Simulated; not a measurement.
# N4, PBE: a self-consistent calculation at fixed positions

Program: an electronic-structure code (development build), plane waves with its own PAW datasets. The cell is strained, with displaced atoms. It was generated, and needn't be a real material.

## Input

Lengths are in Å, energies in eV and positions fractional. Keys for the starting density, mixing and convergence are left out.

```yaml
crystal:
  lattice:
    - [3.579586, 0.011192, 0.033311]
    - [0.01501, 4.814943, 0.03437]
    - [0.074064, 0.056979, 7.993584]
  atoms:
    - { symbol: "N", position: [0.627803, 0.959361, 0.231972] }
    - { symbol: "N", position: [0.35663, 0.91433, 0.753255] }
    - { symbol: "N", position: [0.149135, 0.486925, 0.758893] }
    - { symbol: "N", position: [0.895373, 0.595985, 0.234565] }
kpoints:
  mp_grid: { grid: [5, 4, 3], shift: [0.5, 0.0, 0.5] }
magnetization:
  spin_polarized: false
scf:
  occupations: { method: fermi_dirac }
  lower_state_search: "off"
hamiltonian:
  pseudopotentials: { kind: paw }
  xc: pbe
basis:
  ecutwfc: 420
```

## Result

- Free energy: -1513.4066 eV per cell, -378.3516 eV per atom (its zero depends on the PAW datasets)
- Energy extrapolated to zero smearing: -1513.3501 eV per cell
- Valence electrons: 20
- k-points at the start of the run: 31
- Spin: not polarised

Electrons near each atom are the smooth valence density's integral over a sphere (radii in Å: N 1.02). The spheres may overlap, only waves up to 11 Å⁻¹ are summed, and the values aren't ionic charges.

| Atom | Electrons |
|---|---|
| N 1 | 4.01 |
| N 2 | 3.97 |
| N 3 | 3.97 |
| N 4 | 4.01 |

Long-wave Fourier components of the smooth valence density, as its integral over the cell times exp(-iG·r), in electrons:

| h k l | d, Å | Re | Im |
|---|---|---|---|
| 0 0 1 | 7.992 | 1.33 | 0.04 |
| 0 1 0 | 4.814 | 0.01 | 5.26 |
| 0 1 1 | 4.150 | 1.44 | -0.75 |
| 0 1 -1 | 4.098 | -1.49 | 1.44 |
| 0 0 2 | 3.996 | -14.9 | -1.00 |
| 1 0 0 | 3.579 | 0.24 | -0.91 |
| 1 0 1 | 3.289 | 9.79 | -0.16 |
| 1 0 -1 | 3.244 | -9.56 | 0.68 |
| 0 1 2 | 3.096 | 0.49 | -4.37 |
| 0 1 -2 | 3.054 | -0.49 | -3.48 |
| 1 1 0 | 2.881 | -7.82 | 0.70 |
| 1 -1 0 | 2.864 | -6.62 | 1.24 |
| 1 1 1 | 2.731 | 1.32 | 3.24 |
| 1 -1 1 | 2.702 | -1.98 | -1.78 |

This state isn't known to be the ground state.
